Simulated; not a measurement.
# Eu2Mn2As2F, PBE: a self-consistent calculation at fixed positions

Program: an electronic-structure code (development build), plane waves with its own PAW datasets. The cell is a crystal's, with a point defect. It was generated, and needn't be a real material.

## Input

Lengths are in Å, energies in eV and positions fractional. Keys for the starting density, mixing and convergence are left out.

```yaml
crystal:
  lattice:
    - [4.145521, -0.017273, -0.025582]
    - [-0.017273, 4.182102, 0.022718]
    - [-0.056828, 0.050466, 9.246217]
  atoms:
    - { symbol: Eu, position: [0.527087, 0.020253, 0.167409] }
    - { symbol: Eu, position: [0.996258, 0.506052, 0.842242] }
    - { symbol: Mn, position: [0.062016, 0.998627, 0.502944] }
    - { symbol: Mn, position: [0.501811, 0.4591, 0.469677] }
    - { symbol: As, position: [0.964282, 0.506126, 0.349843] }
    - { symbol: As, position: [0.513432, 0.019174, 0.670878] }
    - { symbol: F, position: [0.419872, 0.508994, 0.985528] }
kpoints:
  mp_grid: { grid: [4, 4, 2], shift: [0.5, 0.5, 0.0] }
magnetization:
  spin_polarized: false
scf:
  occupations: { method: fermi_dirac }
  lower_state_search: "off"
hamiltonian:
  pseudopotentials: { kind: paw }
  xc: pbe
basis:
  ecutwfc: 420
```

## Result

- Free energy: -35841.0974 eV per cell, -5120.1568 eV per atom (its zero depends on the PAW datasets)
- Energy extrapolated to zero smearing: -35840.0863 eV per cell
- Valence electrons: 101
- k-points at the start of the run: 16
- Spin: not polarised

Electrons near each atom are the smooth valence density's integral over a sphere (radii in Å: Eu 1.40, Mn 1.40, As 1.40, F 0.96). The spheres may overlap, only waves up to 11 Å⁻¹ are summed, and the values aren't ionic charges.

| Atom | Electrons |
|---|---|
| Eu 1 | 14.65 |
| Eu 2 | 14.70 |
| Mn 3 | 14.36 |
| Mn 4 | 14.50 |
| As 5 | 14.30 |
| As 6 | 14.04 |
| F 7 | 6.70 |

Long-wave Fourier components of the smooth valence density, as its integral over the cell times exp(-iG·r), in electrons:

| h k l | d, Å | Re | Im |
|---|---|---|---|
| 0 0 1 | 9.245 | -20.5 | -1.34 |
| 0 0 2 | 4.623 | 8.20 | 7.53 |
| 0 1 0 | 4.182 | -5.86 | -4.76 |
| 1 0 0 | 4.145 | -6.35 | -1.47 |
| 0 1 1 | 3.826 | -6.56 | 4.77 |
| 1 0 -1 | 3.800 | -7.96 | -1.66 |
| 0 1 -1 | 3.795 | -5.18 | 1.43 |
| 1 0 1 | 3.765 | -1.86 | 2.82 |
| 0 1 2 | 3.118 | -9.66 | -42.3 |
| 1 0 -2 | 3.105 | -1.40 | -39.1 |
| 0 1 -2 | 3.085 | -5.88 | 39.8 |
| 0 0 3 | 3.082 | -13.7 | -5.82 |
| 1 0 2 | 3.067 | -1.28 | 21.3 |
| 1 -1 0 | 2.956 | -14.6 | -7.02 |

This state isn't known to be the ground state.
